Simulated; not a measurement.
# Tm2Ge2Ti2, PBE: a self-consistent calculation at fixed positions

Program: an electronic-structure code (development build), plane waves with its own PAW datasets. The cell is a known structure type with other elements put in, at an estimated volume. It was generated, and needn't be a real material.

## Input

Lengths are in Å, energies in eV and positions fractional. Keys for the starting density, mixing and convergence are left out.

```yaml
crystal:
  lattice:
    - [4.013548, 0.0, 0.0]
    - [0.0, 4.013548, 0.0]
    - [0.0, 0.0, 7.563194]
  atoms:
    - { symbol: Tm, position: [0.25, 0.25, 0.658] }
    - { symbol: Tm, position: [0.75, 0.75, 0.342] }
    - { symbol: Ge, position: [0.25, 0.25, 0.257] }
    - { symbol: Ge, position: [0.75, 0.75, 0.743] }
    - { symbol: Ti, position: [0.75, 0.25, 0.0] }
    - { symbol: Ti, position: [0.25, 0.75, 0.0] }
kpoints:
  mp_grid: { grid: [5, 5, 3], shift: [0.5, 0.5, 0.0] }
magnetization:
  spin_polarized: false
scf:
  occupations: { method: fermi_dirac }
  lower_state_search: "off"
hamiltonian:
  pseudopotentials: { kind: paw }
  xc: pbe
basis:
  ecutwfc: 420
```

## Result

- Free energy: -39415.6093 eV per cell, -6569.2682 eV per atom (its zero depends on the PAW datasets)
- Energy extrapolated to zero smearing: -39415.1765 eV per cell
- Valence electrons: 98
- k-points at the start of the run: 12
- Spin: not polarised

Electrons near each atom are the smooth valence density's integral over a sphere (radii in Å: Tm 1.40, Ge 1.40, Ti 1.40). The spheres may overlap, only waves up to 11 Å⁻¹ are summed, and the values aren't ionic charges.

| Atom | Electrons |
|---|---|
| Tm 1 | 20.89 |
| Tm 2 | 20.89 |
| Ge 3 | 13.13 |
| Ge 4 | 13.13 |
| Ti 5 | 10.87 |
| Ti 6 | 10.87 |

Long-wave Fourier components of the smooth valence density, as its integral over the cell times exp(-iG·r), in electrons:

| h k l | d, Å | Re | Im |
|---|---|---|---|
| 0 0 1 | 7.563 | -2.52 | 0.00 |
| 0 0 2 | 3.782 | -19.1 | 0.00 |
| 0 1 1 | 3.545 | 7.61 | 0.00 |
| 0 1 -1 | 3.545 | -7.61 | 0.00 |
| 1 0 1 | 3.545 | 7.61 | 0.00 |
| 1 0 -1 | 3.545 | -7.61 | 0.00 |
| 1 1 0 | 2.838 | -35.5 | 0.00 |
| 1 -1 0 | 2.838 | 35.5 | 0.00 |
| 0 1 2 | 2.752 | -25.6 | 0.00 |
| 0 1 -2 | 2.752 | 25.6 | 0.00 |
| 1 0 2 | 2.752 | -25.6 | 0.00 |
| 1 0 -2 | 2.752 | 25.6 | 0.00 |
| 1 1 1 | 2.657 | 29.8 | 0.00 |
| 1 1 -1 | 2.657 | 29.8 | 0.00 |

This state isn't known to be the ground state.
